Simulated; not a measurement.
# Na4Ag2Co2, r2SCAN +U: a self-consistent calculation at fixed positions

Program: an electronic-structure code (development build), plane waves with its own PAW datasets. The cell is a known structure type with other elements put in, then strained and with its atoms displaced. It was generated, and needn't be a real material.

## Input

Lengths are in Å, energies in eV and positions fractional. Keys for the starting density, mixing and convergence are left out.

```yaml
crystal:
  lattice:
    - [4.469619, 3.343924, 0.103799]
    - [4.638471, -3.542453, 0.05582]
    - [-0.09917, -0.035048, -5.540131]
  atoms:
    - { symbol: Na, position: [0.659429, 0.989687, 0.816788] }
    - { symbol: Na, position: [0.316088, 0.098102, 0.222023] }
    - { symbol: Na, position: [0.984941, 0.693524, 0.265747] }
    - { symbol: Na, position: [0.037225, 0.29795, 0.725391] }
    - { symbol: Ag, position: [0.496431, 0.483898, 0.981704] }
    - { symbol: Ag, position: [0.585286, 0.448494, 0.569908] }
    - { symbol: Co, position: [0.212025, 0.832536, 0.724354] }
    - { symbol: Co, position: [0.75825, 0.233372, 0.290446] }
kpoints:
  mp_grid: { grid: [4, 3, 3], shift: [0.0, 0.0, 0.0] }
magnetization:
  spin_polarized: false
scf:
  occupations: { method: fermi_dirac }
  lower_state_search: "off"
hamiltonian:
  pseudopotentials: { kind: paw }
  xc: r2scan
  hubbard:
    projectors: all-electron-ortho-atomic
    sites: [{ species: Co, l: d, u_eff: 4.12 }]
basis:
  ecutwfc: 500
```

## Result

- Free energy: -31413.0847 eV per cell, -3926.6356 eV per atom (its zero depends on the PAW datasets)
- Energy extrapolated to zero smearing: -31413.0270 eV per cell
- Valence electrons: 108
- k-points at the start of the run: 19
- Spin: not polarised

Electrons near each atom are the smooth valence density's integral over a sphere (radii in Å: Na 1.40, Ag 1.40, Co 1.39). The spheres may overlap, only waves up to 11 Å⁻¹ are summed, and the values aren't ionic charges.

| Atom | Electrons |
|---|---|
| Na 1 | 8.34 |
| Na 2 | 8.32 |
| Na 3 | 8.26 |
| Na 4 | 8.44 |
| Ag 5 | 18.28 |
| Ag 6 | 18.54 |
| Co 7 | 16.15 |
| Co 8 | 16.81 |

Eigenvalues of the Hubbard occupation matrices (for one spin):

- Co 7 3d: 0.06 0.95 0.97 0.98 0.99
- Co 8 3d: 0.14 0.95 0.96 0.97 0.98

Long-wave Fourier components of the smooth valence density, as its integral over the cell times exp(-iG·r), in electrons:

| h k l | d, Å | Re | Im |
|---|---|---|---|
| 0 1 0 | 5.615 | -13.9 | -13.3 |
| 0 0 1 | 5.537 | -2.27 | 8.69 |
| 1 0 0 | 5.368 | -18.2 | 6.87 |
| 1 1 0 | 4.548 | 41.7 | -2.14 |
| 0 1 -1 | 3.963 | 15.6 | 5.26 |
| 0 1 1 | 3.922 | -13.3 | 3.20 |
| 1 0 -1 | 3.918 | -22.1 | -1.60 |
| 1 0 1 | 3.793 | 6.20 | -12.3 |
| 1 1 -1 | 3.578 | -15.1 | -1.96 |
| 1 1 1 | 3.454 | 3.04 | 15.4 |
| 1 -1 0 | 3.440 | -4.50 | -19.2 |
| 1 -1 -1 | 2.941 | 18.6 | 4.45 |
| 1 -1 1 | 2.903 | -1.46 | 14.0 |
| 1 2 0 | 2.824 | -32.5 | -2.06 |

A later search on this cell and these settings reached a state 3.9 meV per atom lower, so the state above isn't the ground state.
